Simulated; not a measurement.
# NbN, a composed functional: a self-consistent calculation at fixed positions

Program: an electronic-structure code (development build), plane waves with its own PAW datasets. The cell is a known structure type with other elements put in, at an estimated volume. It was generated, and needn't be a real material.

## Input

Lengths are in Å, energies in eV and positions fractional. Keys for the starting density, mixing and convergence are left out.

```yaml
crystal:
  lattice:
    - [0.0, 2.152806, 2.152806]
    - [2.152806, 0.0, 2.152806]
    - [2.152806, 2.152806, 0.0]
  atoms:
    - { symbol: Nb, position: [0.0, 0.0, 0.0] }
    - { symbol: "N", position: [0.5, 0.5, 0.5] }
kpoints:
  mp_grid: { grid: [4, 4, 4], shift: [0, 0, 0] }
magnetization:
  spin_polarized: false
scf:
  occupations: { method: gaussian, width: 0.0615 }
hamiltonian:
  pseudopotentials: { kind: paw }
  xc: { preset: r2scan0, exx: 0.337 }
basis:
  ecutwfc: 500
```

## Result

The hybrid ran on the mesh above. Its free energy and density were then corrected to a 7×7×7 mesh, by adding the change that an r2SCAN run showed between the two meshes.

- Free energy: -4948.7331 eV per cell, -2474.3666 eV per atom (its zero depends on the PAW datasets)
- Valence electrons: 18
- k-points at the start of the run: 8
- Spin: not polarised

Electrons near each atom are the smooth valence density's integral over a sphere (radii in Å: Nb 1.40, N 1.02). The spheres may overlap, only waves up to 11 Å⁻¹ are summed, and the values aren't ionic charges.

| Atom | Electrons |
|---|---|
| Nb 1 | 11.92 |
| N 2 | 5.26 |

Long-wave Fourier components of the smooth valence density, as its integral over the cell times exp(-iG·r), in electrons:

| h k l | d, Å | Re | Im |
|---|---|---|---|
| 0 0 1 | 2.486 | 2.43 | 0.00 |
| 0 1 0 | 2.486 | 2.43 | 0.00 |
| 1 0 0 | 2.486 | 2.43 | 0.00 |
| 1 1 1 | 2.486 | 2.43 | 0.00 |
| 0 1 1 | 2.153 | 6.59 | 0.00 |
| 1 0 1 | 2.153 | 6.59 | 0.00 |
| 1 1 0 | 2.153 | 6.59 | 0.00 |
| 0 1 -1 | 1.522 | 2.96 | 0.00 |
| 1 0 -1 | 1.522 | 2.96 | 0.00 |
| 1 1 2 | 1.522 | 2.96 | 0.00 |
| 1 2 1 | 1.522 | 2.96 | 0.00 |
| 1 -1 0 | 1.522 | 2.96 | 0.00 |
| 2 1 1 | 1.522 | 2.96 | 0.00 |
| 1 1 -1 | 1.298 | 0.38 | 0.00 |

A later search on this cell and these settings reached a state 20 meV per atom lower, so the state above isn't the ground state.
